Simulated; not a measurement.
# Sn4Hf4, r2SCAN0: a self-consistent calculation at fixed positions

Program: an electronic-structure code (development build), plane waves with its own PAW datasets. The cell matches entry 2310242 of the Crystallography Open Database, at 1.043 times its volume per atom.

## Input

Lengths are in Å, energies in eV and positions fractional. Keys for the starting density, mixing and convergence are left out.

```yaml
crystal:
  lattice:
    - [5.673528, 0.0, 0.0]
    - [0.0, 5.673528, 0.0]
    - [0.0, 0.0, 5.673528]
  atoms:
    - { symbol: Sn, position: [0.845, 0.845, 0.845] }
    - { symbol: Sn, position: [0.655, 0.155, 0.345] }
    - { symbol: Sn, position: [0.345, 0.655, 0.155] }
    - { symbol: Sn, position: [0.155, 0.345, 0.655] }
    - { symbol: Hf, position: [0.155, 0.155, 0.155] }
    - { symbol: Hf, position: [0.345, 0.845, 0.655] }
    - { symbol: Hf, position: [0.655, 0.345, 0.845] }
    - { symbol: Hf, position: [0.845, 0.655, 0.345] }
kpoints:
  mp_grid: { grid: [2, 2, 2], shift: [0, 0, 0] }
magnetization:
  spin_polarized: false
scf:
  occupations: { method: fermi_dirac }
hamiltonian:
  pseudopotentials: { kind: paw }
  xc: r2scan0
basis:
  ecutwfc: 500
```

## Result

The hybrid ran on the mesh above. Its free energy and density were then corrected to a 3×3×3 mesh, by adding the change that an r2SCAN run showed between the two meshes.

- Free energy: -87071.1022 eV per cell, -10883.8878 eV per atom (its zero depends on the PAW datasets)
- Valence electrons: 160
- k-points at the start of the run: 4
- Spin: not polarised

Electrons near each atom are the smooth valence density's integral over a sphere (radii in Å: Sn 1.40, Hf 1.40). The spheres may overlap, only waves up to 11 Å⁻¹ are summed, and the values aren't ionic charges.

| Atom | Electrons |
|---|---|
| Sn 1 | 12.41 |
| Sn 2 | 12.41 |
| Sn 3 | 12.41 |
| Sn 4 | 12.41 |
| Hf 5 | 23.79 |
| Hf 6 | 23.79 |
| Hf 7 | 23.79 |
| Hf 8 | 23.79 |

Long-wave Fourier components of the smooth valence density, as its integral over the cell times exp(-iG·r), in electrons:

| h k l | d, Å | Re | Im |
|---|---|---|---|
| 0 1 1 | 4.012 | 0.00 | -19.0 |
| 0 1 -1 | 4.012 | 0.00 | -19.0 |
| 1 0 1 | 4.012 | 0.00 | -19.0 |
| 1 0 -1 | 4.012 | 0.00 | 19.0 |
| 1 1 0 | 4.012 | 0.00 | -19.0 |
| 1 -1 0 | 4.012 | 0.00 | -19.0 |
| 1 1 1 | 3.276 | 19.1 | 21.4 |
| 1 1 -1 | 3.276 | 19.1 | -21.4 |
| 1 -1 1 | 3.276 | 19.1 | -21.4 |
| 1 -1 -1 | 3.276 | 19.1 | 21.4 |
| 0 0 2 | 2.837 | -35.8 | 0.00 |
| 0 2 0 | 2.837 | -35.8 | 0.00 |
| 2 0 0 | 2.837 | -35.8 | 0.00 |
| 0 1 2 | 2.537 | 0.00 | -17.3 |

This state isn't known to be the ground state.
